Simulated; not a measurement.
# SnH4, a composed functional: a self-consistent calculation at fixed positions

Program: an electronic-structure code (development build), plane waves with its own PAW datasets. The system is an isolated atom, molecule or cluster in a periodic box.

## Input

Lengths are in Å, energies in eV and positions fractional. Keys for the starting density, mixing and convergence are left out.

```yaml
crystal:
  lattice:
    - [10.444022, 0.0, 0.0]
    - [0.0, 10.565191, 0.0]
    - [0.0, 0.0, 11.152808]
  atoms:
    - { symbol: Sn, position: [0.494946815, 0.495056294, 0.498411556], spin: 1.0 }
    - { symbol: H, position: [0.577707577, 0.623224263, 0.453759141] }
    - { symbol: H, position: [0.602228523, 0.376775737, 0.542361432] }
    - { symbol: H, position: [0.408646704, 0.437641571, 0.378992968] }
    - { symbol: H, position: [0.397771477, 0.518867858, 0.621007032] }
kpoints:
  mp_grid: { grid: [1, 1, 1], shift: [0, 0, 0] }
magnetization:
  spin_polarized: true
scf:
  occupations: { method: fermi_dirac }
hamiltonian:
  pseudopotentials: { kind: paw }
  xc:
    exchange: hjs_pbesol
    correlation: pbesol
    exx: { coeff: 0.305, omega: 0.233 }
basis:
  ecutwfc: 420
total_charge: 1
```

## Result

- Free energy: -6031.9944 eV per cell, -1206.3989 eV per atom (its zero depends on the PAW datasets)
- Energy extrapolated to zero smearing: -6031.9926 eV per cell
- Valence electrons: 17
- k-points at the start of the run: 1
- Spin: collinear
- Total spin moment of the cell: about 1.0 μB

Electrons near each atom are the smooth valence density's integral over a sphere (radii in Å: Sn 1.40, H 0.66). The spheres may overlap, only waves up to 11 Å⁻¹ are summed, and the values aren't ionic charges. The spin moments are the program's own, from other spheres that don't overlap.

| Atom | Electrons | Spin moment, μB |
|---|---|---|
| Sn 1 | 12.49 | 0.02 |
| H 2 | 0.64 | 0.00 |
| H 3 | 0.49 | 0.46 |
| H 4 | 0.61 | 0.03 |
| H 5 | 0.59 | 0.12 |

Long-wave Fourier components of the smooth valence density, as its integral over the cell times exp(-iG·r), in electrons:

| h k l | d, Å | Re | Im |
|---|---|---|---|
| 0 0 1 | 11.153 | -15.8 | -0.24 |
| 0 1 0 | 10.565 | -15.7 | -0.51 |
| 1 0 0 | 10.444 | -15.7 | -0.57 |
| 0 1 1 | 7.670 | 14.6 | 0.59 |
| 0 1 -1 | 7.670 | 14.6 | 0.27 |
| 1 0 1 | 7.623 | 14.7 | 0.56 |
| 1 0 -1 | 7.623 | 14.6 | 0.06 |
| 1 1 0 | 7.428 | 14.4 | 1.17 |
| 1 -1 0 | 7.428 | 14.8 | 0.30 |
| 1 1 1 | 6.182 | -13.5 | -0.71 |
| 1 1 -1 | 6.182 | -13.4 | -0.98 |
| 1 -1 1 | 6.182 | -13.9 | -0.61 |
| 1 -1 -1 | 6.182 | -13.7 | 0.38 |
| 0 0 2 | 5.576 | 12.8 | 0.41 |

This state isn't known to be the ground state.
